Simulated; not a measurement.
# Eu2W2O8, r2SCAN: a self-consistent calculation at fixed positions

Program: an electronic-structure code (development build), plane waves with its own PAW datasets. The cell is a known structure type with other elements put in, at an estimated volume. It was generated, and needn't be a real material.

## Input

Lengths are in Å, energies in eV and positions fractional. Keys for the starting density, mixing and convergence are left out.

```yaml
crystal:
  lattice:
    - [0.0, 5.438416, 0.0]
    - [5.438416, 0.0, 0.0]
    - [2.719208, 2.719208, -5.900725]
  atoms:
    - { symbol: Eu, position: [0.875, 0.625, 0.75] }
    - { symbol: Eu, position: [0.125, 0.375, 0.25] }
    - { symbol: W, position: [0.375, 0.125, 0.75] }
    - { symbol: W, position: [0.625, 0.875, 0.25] }
    - { symbol: O, position: [0.21999, 0.36066, 0.58272] }
    - { symbol: O, position: [0.86066, 0.19729, 0.08272] }
    - { symbol: O, position: [0.69729, 0.05662, 0.58272] }
    - { symbol: O, position: [0.55662, 0.71999, 0.08272] }
    - { symbol: O, position: [0.78001, 0.63934, 0.41728] }
    - { symbol: O, position: [0.13934, 0.80271, 0.91728] }
    - { symbol: O, position: [0.30271, 0.94338, 0.41728] }
    - { symbol: O, position: [0.44338, 0.28001, 0.91728] }
kpoints:
  mp_grid: { grid: [4, 4, 3], shift: [0.0, 0.0, 0.0] }
magnetization:
  spin_polarized: false
scf:
  occupations: { method: fermi_dirac }
  lower_state_search: standard
hamiltonian:
  pseudopotentials: { kind: paw }
  xc: r2scan
basis:
  ecutwfc: 500
```

## Result

- Free energy: -42902.0641 eV per cell, -3575.1720 eV per atom (its zero depends on the PAW datasets)
- Energy extrapolated to zero smearing: -42901.8734 eV per cell
- Valence electrons: 110
- k-points at the start of the run: 26
- Spin: not polarised

Electrons near each atom are the smooth valence density's integral over a sphere (radii in Å: Eu 1.40, W 1.40, O 0.95). The spheres may overlap, only waves up to 11 Å⁻¹ are summed, and the values aren't ionic charges.

| Atom | Electrons |
|---|---|
| Eu 1 | 14.66 |
| Eu 2 | 14.66 |
| W 3 | 13.57 |
| W 4 | 13.57 |
| O 5 | 5.77 |
| O 6 | 5.77 |
| O 7 | 5.77 |
| O 8 | 5.77 |
| O 9 | 5.77 |
| O 10 | 5.77 |
| O 11 | 5.77 |
| O 12 | 5.77 |

Long-wave Fourier components of the smooth valence density, as its integral over the cell times exp(-iG·r), in electrons:

| h k l | d, Å | Re | Im |
|---|---|---|---|
| 0 1 0 | 4.939 | 0.86 | 0.00 |
| 0 1 1 | 4.939 | 0.86 | 0.00 |
| 1 0 0 | 4.939 | -0.84 | 0.00 |
| 1 0 1 | 4.939 | 0.85 | 0.00 |
| 1 1 0 | 3.222 | -36.6 | 0.00 |
| 1 1 2 | 3.222 | 36.6 | 0.00 |
| 1 -1 1 | 3.222 | 36.6 | 0.00 |
| 1 -1 -1 | 3.222 | -36.6 | 0.00 |
| 0 1 2 | 3.187 | -2.98 | 0.00 |
| 0 1 -1 | 3.187 | -2.98 | 0.00 |
| 1 0 2 | 3.187 | 2.98 | 0.00 |
| 1 0 -1 | 3.187 | -2.99 | 0.00 |
| 0 0 2 | 2.950 | -15.0 | 0.00 |
| 0 2 1 | 2.719 | 8.26 | 0.00 |

This state isn't known to be the ground state.
